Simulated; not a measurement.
# AgB2I2O2Cl2, r2SCAN: a self-consistent calculation at fixed positions

Program: an electronic-structure code (development build), plane waves with its own PAW datasets. The cell is a stack of two films. It was generated, and needn't be a real material.

## Input

Lengths are in Å, energies in eV and positions fractional. Keys for the starting density, mixing and convergence are left out.

```yaml
crystal:
  lattice:
    - [3.398919, 0.006436, 0.002057]
    - [-0.006918, -3.673962, 0.005457]
    - [0.007274, -0.017949, 12.089126]
  atoms:
    - { symbol: Ag, position: [0.36901, 0.761945, 0.116186] }
    - { symbol: B, position: [0.897423, 0.325521, 0.164712] }
    - { symbol: B, position: [0.889109, 0.325211, 0.035409] }
    - { symbol: I, position: [0.970385, 0.156048, 0.700185] }
    - { symbol: I, position: [0.504884, 0.717139, 0.517551] }
    - { symbol: O, position: [0.512239, 0.166242, 0.582203] }
    - { symbol: O, position: [0.970157, 0.693533, 0.624043] }
    - { symbol: Cl, position: [0.486164, 0.155407, 0.877543] }
    - { symbol: Cl, position: [0.024234, 0.639624, 0.352991] }
kpoints:
  mp_grid: { grid: [5, 5, 2], shift: [0.5, 0.0, 0.0] }
magnetization:
  spin_polarized: false
scf:
  occupations: { method: fermi_dirac }
  lower_state_search: "off"
hamiltonian:
  pseudopotentials: { kind: paw }
  xc: r2scan
basis:
  ecutwfc: 500
```

## Result

- Free energy: -26259.1020 eV per cell, -2917.6780 eV per atom (its zero depends on the PAW datasets)
- Energy extrapolated to zero smearing: -26259.0525 eV per cell
- Valence electrons: 85
- k-points at the start of the run: 26
- Spin: not polarised

Electrons near each atom are the smooth valence density's integral over a sphere (radii in Å: Ag 1.40, B 1.15, I 1.40, O 0.95, Cl 1.28). The spheres may overlap, only waves up to 11 Å⁻¹ are summed, and the values aren't ionic charges.

| Atom | Electrons |
|---|---|
| Ag 1 | 18.00 |
| B 2 | 2.66 |
| B 3 | 2.58 |
| I 4 | 15.45 |
| I 5 | 15.68 |
| O 6 | 5.94 |
| O 7 | 5.89 |
| Cl 8 | 6.18 |
| Cl 9 | 6.22 |

Long-wave Fourier components of the smooth valence density, as its integral over the cell times exp(-iG·r), in electrons:

| h k l | d, Å | Re | Im |
|---|---|---|---|
| 0 0 1 | 12.089 | -11.7 | 8.22 |
| 0 0 2 | 6.045 | 6.68 | -30.4 |
| 0 0 3 | 4.030 | -6.15 | -6.31 |
| 0 1 0 | 3.674 | 4.02 | 13.0 |
| 0 1 1 | 3.518 | 21.7 | 5.82 |
| 0 1 -1 | 3.512 | -16.9 | -13.5 |
| 1 0 0 | 3.399 | -7.16 | -5.51 |
| 1 0 1 | 3.273 | -10.5 | 1.03 |
| 1 0 -1 | 3.271 | 6.43 | -16.4 |
| 0 1 2 | 3.144 | 4.32 | 11.6 |
| 0 1 -2 | 3.135 | -14.6 | 18.6 |
| 0 0 4 | 3.022 | -13.3 | -3.13 |
| 1 0 2 | 2.964 | -26.2 | 1.32 |
| 1 0 -2 | 2.961 | -16.1 | -4.42 |

This state isn't known to be the ground state.
